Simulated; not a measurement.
# SrAs4Rh6, a composed functional: a self-consistent calculation at fixed positions

Program: an electronic-structure code (development build), plane waves with its own PAW datasets. The cell is strained, with displaced atoms. It was generated, and needn't be a real material.

## Input

Lengths are in Å, energies in eV and positions fractional. Keys for the starting density, mixing and convergence are left out.

```yaml
crystal:
  lattice:
    - [7.123321, -0.134511, 0.062527]
    - [-3.67815, 6.389119, -0.149985]
    - [0.033136, -0.072649, 3.868539]
  atoms:
    - { symbol: Sr, position: [0.001587, 0.991318, 0.992552] }
    - { symbol: As, position: [0.820341, 0.188793, 0.490468] }
    - { symbol: As, position: [0.38217, 0.184915, 0.525645] }
    - { symbol: As, position: [0.789029, 0.605677, 0.497076] }
    - { symbol: Rh, position: [0.525046, 0.458764, 0.99168] }
    - { symbol: Rh, position: [0.927327, 0.453397, 0.006021] }
    - { symbol: Rh, position: [0.566798, 0.098762, 0.008767] }
    - { symbol: As, position: [0.334187, 0.653795, 0.001249] }
    - { symbol: Rh, position: [0.193304, 0.793664, 0.526106] }
    - { symbol: Rh, position: [0.591135, 0.799413, 0.494644] }
    - { symbol: Rh, position: [0.195578, 0.40677, 0.528991] }
kpoints:
  mp_grid: { grid: [3, 3, 5], shift: [0.5, 0.0, 0.0] }
magnetization:
  spin_polarized: false
scf:
  occupations: { method: fermi_dirac }
  lower_state_search: "off"
hamiltonian:
  pseudopotentials: { kind: paw }
  xc: { exchange: { rpw86: 0.32, b88: 0.68 }, correlation: lyp }
basis:
  ecutwfc: 420
```

## Result

- Free energy: -61616.8740 eV per cell, -5601.5340 eV per atom (its zero depends on the PAW datasets)
- Energy extrapolated to zero smearing: -61616.7931 eV per cell
- Valence electrons: 172
- k-points at the start of the run: 23
- Spin: not polarised

Electrons near each atom are the smooth valence density's integral over a sphere (radii in Å: Sr 1.40, As 1.40, Rh 1.40). The spheres may overlap, only waves up to 11 Å⁻¹ are summed, and the values aren't ionic charges.

| Atom | Electrons |
|---|---|
| Sr 1 | 8.23 |
| As 2 | 14.63 |
| As 3 | 14.40 |
| As 4 | 14.43 |
| Rh 5 | 16.50 |
| Rh 6 | 16.48 |
| Rh 7 | 16.45 |
| As 8 | 14.66 |
| Rh 9 | 16.42 |
| Rh 10 | 16.51 |
| Rh 11 | 16.61 |

Long-wave Fourier components of the smooth valence density, as its integral over the cell times exp(-iG·r), in electrons:

| h k l | d, Å | Re | Im |
|---|---|---|---|
| 0 1 0 | 6.315 | -20.5 | -1.44 |
| 1 -1 0 | 6.302 | -17.5 | 5.32 |
| 1 0 0 | 6.106 | -17.1 | -0.59 |
| 0 0 1 | 3.866 | -16.7 | 4.62 |
| 1 -2 0 | 3.684 | -4.86 | -5.17 |
| 1 1 0 | 3.567 | -1.19 | 2.19 |
| 2 -1 0 | 3.559 | -8.18 | -0.90 |
| 0 1 -1 | 3.353 | -11.4 | -5.71 |
| 1 -1 1 | 3.345 | -7.19 | -1.53 |
| 1 0 -1 | 3.272 | -15.4 | 4.62 |
| 1 0 1 | 3.261 | -3.13 | 4.60 |
| 1 -1 -1 | 3.248 | -10.1 | -4.77 |
| 0 1 1 | 3.244 | -10.1 | -7.79 |
| 0 2 0 | 3.158 | -2.57 | -10.1 |

This state isn't known to be the ground state.
